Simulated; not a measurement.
# YP6Ba2Nb, r2SCAN with spin-orbit coupling: a self-consistent calculation at fixed positions

Program: an electronic-structure code (development build), plane waves with its own PAW datasets. The cell is a known structure type with other elements put in, then strained and with its atoms displaced. It was generated, and needn't be a real material.

## Input

Lengths are in Å, energies in eV and positions fractional. Keys for the starting density, mixing and convergence are left out.

```yaml
crystal:
  lattice:
    - [0.010626, 4.7211, 4.700293]
    - [4.739692, -0.018647, 4.729566]
    - [4.705816, 4.716497, 0.015229]
  atoms:
    - { symbol: "Y", position: [0.005423, 0.999207, 0.0066] }
    - { symbol: P, position: [0.728262, 0.284804, 0.254145] }
    - { symbol: P, position: [0.252185, 0.750082, 0.263767] }
    - { symbol: P, position: [0.283563, 0.724303, 0.730292] }
    - { symbol: P, position: [0.741931, 0.262997, 0.731726] }
    - { symbol: P, position: [0.261356, 0.271499, 0.7372] }
    - { symbol: P, position: [0.743675, 0.723356, 0.267109] }
    - { symbol: Ba, position: [0.258211, 0.248342, 0.244651] }
    - { symbol: Ba, position: [0.751928, 0.74868, 0.75172] }
    - { symbol: Nb, position: [0.501581, 0.510031, 0.495024] }
kpoints:
  mp_grid: { grid: [4, 4, 4], shift: [0.5, 0.0, 0.5] }
magnetization:
  noncollinear: true
  spin_orbit: true
scf:
  occupations: { method: fermi_dirac, width: 0.0193 }
hamiltonian:
  pseudopotentials: { kind: paw_fr }
  xc: r2scan
basis:
  ecutwfc: 500
```

## Result

- Free energy: -24870.6880 eV per cell, -2487.0688 eV per atom (its zero depends on the PAW datasets)
- Energy extrapolated to zero smearing: -24870.6822 eV per cell
- Valence electrons: 74
- k-points at the start of the run: 32
- Spin: spinor wavefunctions, with every site's spin moment under 0.01 μB

Electrons near each atom are the smooth valence density's integral over a sphere (radii in Å: Y 1.40, P 1.39, Ba 1.40, Nb 1.40). The spheres may overlap, only waves up to 11 Å⁻¹ are summed, and the values aren't ionic charges.

| Atom | Electrons |
|---|---|
| Y 1 | 9.51 |
| P 2 | 4.75 |
| P 3 | 4.76 |
| P 4 | 4.84 |
| P 5 | 4.66 |
| P 6 | 4.68 |
| P 7 | 4.84 |
| Ba 8 | 7.39 |
| Ba 9 | 7.39 |
| Nb 10 | 12.77 |

Long-wave Fourier components of the smooth valence density, as its integral over the cell times exp(-iG·r), in electrons:

| h k l | d, Å | Re | Im |
|---|---|---|---|
| 0 1 0 | 5.479 | -4.71 | 0.77 |
| 1 1 1 | 5.450 | -4.18 | -0.17 |
| 1 0 0 | 5.434 | -4.12 | -0.15 |
| 0 0 1 | 5.427 | -3.60 | -0.74 |
| 1 0 1 | 4.728 | 12.1 | -0.48 |
| 0 1 1 | 4.717 | 12.4 | -1.16 |
| 1 1 0 | 4.707 | 12.3 | -1.28 |
| 1 2 1 | 3.348 | 17.7 | -1.28 |
| 1 -1 0 | 3.348 | 17.7 | -0.53 |
| 0 1 -1 | 3.341 | 17.5 | -0.69 |
| 1 1 2 | 3.331 | 17.4 | -1.06 |
| 2 1 1 | 3.331 | 17.4 | -1.56 |
| 1 0 -1 | 3.316 | 17.4 | -0.23 |
| 1 -1 1 | 2.858 | -2.53 | -0.92 |

This state isn't known to be the ground state.
